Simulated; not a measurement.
# Si4N4F2, r2SCAN: a self-consistent calculation at fixed positions

Program: an electronic-structure code (development build), plane waves with its own PAW datasets. The cell is a known structure type with other elements put in, then strained and with its atoms displaced. It was generated, and needn't be a real material.

## Input

Lengths are in Å, energies in eV and positions fractional. Keys for the starting density, mixing and convergence are left out.

```yaml
crystal:
  lattice:
    - [4.472854, 2.826954, 0.01524]
    - [4.454006, -2.796499, 0.068558]
    - [-0.045817, 0.047103, -4.935277]
  atoms:
    - { symbol: Si, position: [0.333111, 0.012484, 0.718342] }
    - { symbol: Si, position: [0.660165, 0.993482, 0.199266] }
    - { symbol: Si, position: [0.024, 0.668564, 0.681705] }
    - { symbol: Si, position: [0.025723, 0.344594, 0.183486] }
    - { symbol: "N", position: [0.328998, 0.143661, 0.337312] }
    - { symbol: "N", position: [0.665686, 0.918832, 0.869345] }
    - { symbol: "N", position: [0.874028, 0.693101, 0.333356] }
    - { symbol: "N", position: [0.080439, 0.334408, 0.844173] }
    - { symbol: F, position: [0.217311, 0.788053, 0.752564] }
    - { symbol: F, position: [0.836242, 0.190181, 0.26837] }
kpoints:
  mp_grid: { grid: [4, 4, 4], shift: [0.0, 0.5, 0.0] }
magnetization:
  spin_polarized: false
scf:
  occupations: { method: fermi_dirac }
  lower_state_search: "off"
hamiltonian:
  pseudopotentials: { kind: paw }
  xc: r2scan
basis:
  ecutwfc: 500
```

## Result

- Free energy: -5715.0589 eV per cell, -571.5059 eV per atom (its zero depends on the PAW datasets)
- Energy extrapolated to zero smearing: -5715.0251 eV per cell
- Valence electrons: 50
- k-points at the start of the run: 32
- Spin: not polarised

Electrons near each atom are the smooth valence density's integral over a sphere (radii in Å: Si 1.40, N 1.02, F 0.96). The spheres may overlap, only waves up to 11 Å⁻¹ are summed, and the values aren't ionic charges.

| Atom | Electrons |
|---|---|
| Si 1 | 5.84 |
| Si 2 | 6.26 |
| Si 3 | 6.18 |
| Si 4 | 6.30 |
| N 5 | 5.26 |
| N 6 | 5.24 |
| N 7 | 5.30 |
| N 8 | 5.30 |
| F 9 | 7.09 |
| F 10 | 6.95 |

Long-wave Fourier components of the smooth valence density, as its integral over the cell times exp(-iG·r), in electrons:

| h k l | d, Å | Re | Im |
|---|---|---|---|
| 0 0 1 | 4.934 | 0.53 | -0.58 |
| 1 0 0 | 4.772 | 9.03 | -0.65 |
| 0 1 0 | 4.742 | 8.51 | -0.65 |
| 1 1 0 | 4.463 | -7.95 | 0.23 |
| 0 1 -1 | 3.465 | 11.2 | -0.43 |
| 1 0 1 | 3.441 | 10.7 | 0.52 |
| 1 0 -1 | 3.420 | -11.1 | 2.77 |
| 0 1 1 | 3.375 | -9.71 | -1.72 |
| 1 1 -1 | 3.341 | -1.62 | -2.00 |
| 1 1 1 | 3.279 | -0.94 | 1.15 |
| 1 -1 0 | 2.811 | -6.66 | 2.59 |
| 2 1 0 | 2.637 | -1.98 | -2.23 |
| 1 2 0 | 2.622 | -4.60 | 2.06 |
| 0 0 2 | 2.467 | -15.0 | 11.0 |

This state isn't known to be the ground state.
